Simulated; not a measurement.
# SeBeO4, r2SCAN: a self-consistent calculation at fixed positions

Program: an electronic-structure code (development build), plane waves with its own PAW datasets. The cell is a known structure type with other elements put in, at an estimated volume, with no exact symmetry. It was generated, and needn't be a real material.

## Input

Lengths are in Å, energies in eV and positions fractional. Keys for the starting density, mixing and convergence are left out.

```yaml
crystal:
  lattice:
    - [0.00355152, 4.53859113, -0.00201939]
    - [4.53593987, 0.00355152, -0.0008755]
    - [2.27041817, 2.27262276, -3.48344121]
  atoms:
    - { symbol: Se, position: [0.972101, 0.006439, 0.014232] }
    - { symbol: Be, position: [0.750407, 0.267285, 0.521636] }
    - { symbol: O, position: [0.345681, 0.991236, 0.756919] }
    - { symbol: O, position: [0.006577, 0.112492, 0.289527] }
    - { symbol: O, position: [0.891203, 0.241601, 0.748349] }
    - { symbol: O, position: [0.738186, 0.634035, 0.261016] }
kpoints:
  mp_grid: { grid: [5, 5, 5], shift: [0.5, 0.5, 0.5] }
magnetization:
  spin_polarized: false
scf:
  occupations: { method: fermi_dirac, width: 0.0325 }
  lower_state_search: "off"
hamiltonian:
  pseudopotentials: { kind: paw }
  xc: r2scan
basis:
  ecutwfc: 500
```

## Result

- Free energy: -7841.2232 eV per cell, -1306.8705 eV per atom (its zero depends on the PAW datasets)
- Energy extrapolated to zero smearing: -7841.2232 eV per cell
- Valence electrons: 42
- k-points at the start of the run: 63
- Spin: not polarised

Electrons near each atom are the smooth valence density's integral over a sphere (radii in Å: Se 1.40, Be 1.31, O 0.95). The spheres may overlap, only waves up to 11 Å⁻¹ are summed, and the values aren't ionic charges.

| Atom | Electrons |
|---|---|
| Se 1 | 20.39 |
| Be 2 | 5.38 |
| O 3 | 6.02 |
| O 4 | 5.90 |
| O 5 | 6.40 |
| O 6 | 6.16 |

Long-wave Fourier components of the smooth valence density, as its integral over the cell times exp(-iG·r), in electrons:

| h k l | d, Å | Re | Im |
|---|---|---|---|
| 1 0 1 | 3.804 | 16.1 | -3.79 |
| 0 1 1 | 3.801 | 16.7 | 4.82 |
| 1 0 0 | 3.801 | 17.4 | 6.63 |
| 0 1 0 | 3.800 | 17.5 | -5.49 |
| 0 0 1 | 3.482 | 9.29 | -0.75 |
| 1 1 1 | 3.211 | 10.6 | 2.14 |
| 1 -1 0 | 3.206 | 11.9 | 2.34 |
| 1 1 2 | 2.361 | 10.5 | 11.2 |
| 1 1 0 | 2.359 | 9.79 | -10.1 |
| 1 -1 1 | 2.359 | 7.90 | -9.81 |
| 1 -1 -1 | 2.358 | 7.85 | 12.5 |
| 2 0 1 | 2.269 | 0.25 | 1.94 |
| 0 2 1 | 2.268 | 1.89 | -0.58 |
| 1 0 2 | 2.067 | 4.56 | -1.22 |

This state isn't known to be the ground state.
